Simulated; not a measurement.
# IrCd2Na3O6, PBE: a self-consistent calculation at fixed positions

Program: an electronic-structure code (development build), plane waves with its own PAW datasets. The cell is strained, with displaced atoms. It was generated, and needn't be a real material.

## Input

Lengths are in Å, energies in eV and positions fractional. Keys for the starting density, mixing and convergence are left out.

```yaml
crystal:
  lattice:
    - [2.826233, 4.767981, 0.075838]
    - [2.968571, -4.850374, -0.038812]
    - [1.951304, -0.090912, -5.319013]
  atoms:
    - { symbol: Ir, position: [0.99626, 0.011055, 0.999829] }
    - { symbol: Cd, position: [0.694894, 0.338457, 0.009449] }
    - { symbol: Cd, position: [0.326224, 0.673847, 0.996231] }
    - { symbol: Na, position: [0.500597, 0.513887, 0.509062] }
    - { symbol: Na, position: [0.833537, 0.18444, 0.506204] }
    - { symbol: Na, position: [0.183517, 0.844733, 0.495038] }
    - { symbol: O, position: [0.641541, 0.91624, 0.229489] }
    - { symbol: O, position: [0.072289, 0.374434, 0.788959] }
    - { symbol: O, position: [0.356363, 0.047443, 0.797901] }
    - { symbol: O, position: [0.932388, 0.634985, 0.21262] }
    - { symbol: O, position: [0.772758, 0.769168, 0.798868] }
    - { symbol: O, position: [0.218512, 0.215694, 0.207615] }
kpoints:
  mp_grid: { grid: [4, 4, 4], shift: [0.0, 0.0, 0.5] }
magnetization:
  spin_polarized: false
scf:
  occupations: { method: fermi_dirac }
  lower_state_search: "off"
hamiltonian:
  pseudopotentials: { kind: paw }
  xc: pbe
basis:
  ecutwfc: 420
```

## Result

- Free energy: -36306.8455 eV per cell, -3025.5705 eV per atom (its zero depends on the PAW datasets)
- Energy extrapolated to zero smearing: -36306.7243 eV per cell
- Valence electrons: 120
- k-points at the start of the run: 32
- Spin: not polarised

Electrons near each atom are the smooth valence density's integral over a sphere (radii in Å: Ir 1.40, Cd 1.40, Na 1.40, O 0.95). The spheres may overlap, only waves up to 11 Å⁻¹ are summed, and the values aren't ionic charges.

| Atom | Electrons |
|---|---|
| Ir 1 | 16.42 |
| Cd 2 | 18.83 |
| Cd 3 | 18.90 |
| Na 4 | 8.45 |
| Na 5 | 8.42 |
| Na 6 | 8.45 |
| O 7 | 5.67 |
| O 8 | 5.69 |
| O 9 | 5.65 |
| O 10 | 5.65 |
| O 11 | 5.62 |
| O 12 | 5.63 |

Long-wave Fourier components of the smooth valence density, as its integral over the cell times exp(-iG·r), in electrons:

| h k l | d, Å | Re | Im |
|---|---|---|---|
| 0 0 1 | 5.330 | 32.8 | -0.37 |
| 1 -1 0 | 4.807 | -2.98 | 2.10 |
| 0 1 0 | 4.782 | 0.77 | 1.18 |
| 1 0 0 | 4.704 | 4.04 | 0.72 |
| 0 1 1 | 4.274 | -1.35 | -0.58 |
| 1 0 1 | 4.150 | 4.78 | 0.48 |
| 1 -1 -1 | 3.613 | -3.01 | 0.94 |
| 1 -1 1 | 3.528 | -5.65 | 0.10 |
| 1 0 -1 | 3.120 | -2.00 | 1.14 |
| 0 1 -1 | 3.114 | -3.54 | 0.37 |
| 1 1 1 | 2.849 | 13.9 | -0.90 |
| 1 -2 0 | 2.786 | 13.7 | -1.60 |
| 2 -1 0 | 2.740 | 11.7 | -1.07 |
| 1 1 0 | 2.726 | 29.6 | -6.60 |

This state isn't known to be the ground state.
